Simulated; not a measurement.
# Mg4F8, r2SCAN: a self-consistent calculation at fixed positions

Program: an electronic-structure code (development build), plane waves with its own PAW datasets. The cell is strained, with displaced atoms. It was generated, and needn't be a real material.

## Input

Lengths are in Å, energies in eV and positions fractional. Keys for the starting density, mixing and convergence are left out.

```yaml
crystal:
  lattice:
    - [4.747178, -0.168052, 0.036642]
    - [-0.168052, 4.688992, -0.015703]
    - [0.036642, -0.015703, 4.682784]
  atoms:
    - { symbol: Mg, position: [0.99783, 0.986179, 0.004899] }
    - { symbol: Mg, position: [0.5032, 0.988972, 0.486295] }
    - { symbol: Mg, position: [0.486542, 0.486318, 0.004801] }
    - { symbol: Mg, position: [0.997285, 0.495129, 0.479993] }
    - { symbol: F, position: [0.353501, 0.360755, 0.333705] }
    - { symbol: F, position: [0.154415, 0.663289, 0.834161] }
    - { symbol: F, position: [0.852264, 0.153337, 0.65323] }
    - { symbol: F, position: [0.657436, 0.839585, 0.146401] }
    - { symbol: F, position: [0.670063, 0.647881, 0.644666] }
    - { symbol: F, position: [0.830799, 0.342715, 0.146384] }
    - { symbol: F, position: [0.154853, 0.814916, 0.354052] }
    - { symbol: F, position: [0.347689, 0.142457, 0.844301] }
kpoints:
  mp_grid: { grid: [4, 4, 4], shift: [0.5, 0.5, 0.5] }
magnetization:
  spin_polarized: false
scf:
  occupations: { method: methfessel_paxton, width: 0.0557 }
  lower_state_search: "off"
hamiltonian:
  pseudopotentials: { kind: paw }
  xc: r2scan
basis:
  ecutwfc: 500
```

## Result

- Free energy: -14203.9392 eV per cell, -1183.6616 eV per atom (its zero depends on the PAW datasets)
- Energy extrapolated to zero smearing: -14203.9392 eV per cell
- Valence electrons: 96
- k-points at the start of the run: 32
- Spin: not polarised

Electrons near each atom are the smooth valence density's integral over a sphere (radii in Å: Mg 1.40, F 0.96). The spheres may overlap, only waves up to 11 Å⁻¹ are summed, and the values aren't ionic charges.

| Atom | Electrons |
|---|---|
| Mg 1 | 10.41 |
| Mg 2 | 10.17 |
| Mg 3 | 10.82 |
| Mg 4 | 11.07 |
| F 5 | 6.89 |
| F 6 | 6.86 |
| F 7 | 6.86 |
| F 8 | 6.89 |
| F 9 | 6.86 |
| F 10 | 6.87 |
| F 11 | 6.91 |
| F 12 | 6.87 |

Long-wave Fourier components of the smooth valence density, as its integral over the cell times exp(-iG·r), in electrons:

| h k l | d, Å | Re | Im |
|---|---|---|---|
| 1 0 0 | 4.738 | 0.06 | 0.53 |
| 0 0 1 | 4.682 | -0.05 | -1.86 |
| 0 1 0 | 4.680 | -1.24 | 1.74 |
| 1 -1 0 | 3.454 | -0.98 | -0.80 |
| 1 0 1 | 3.356 | -0.58 | 0.76 |
| 0 1 -1 | 3.320 | 1.00 | -3.59 |
| 1 0 -1 | 3.305 | -1.26 | -1.59 |
| 0 1 1 | 3.300 | 1.32 | 0.74 |
| 1 1 0 | 3.217 | 1.15 | 2.21 |
| 1 -1 1 | 2.800 | 21.6 | -0.77 |
| 1 -1 -1 | 2.760 | 19.2 | -1.93 |
| 1 1 1 | 2.659 | 20.5 | 2.04 |
| 1 1 -1 | 2.644 | 17.5 | 1.42 |
| 2 0 0 | 2.369 | 10.8 | 1.64 |

This state isn't known to be the ground state.
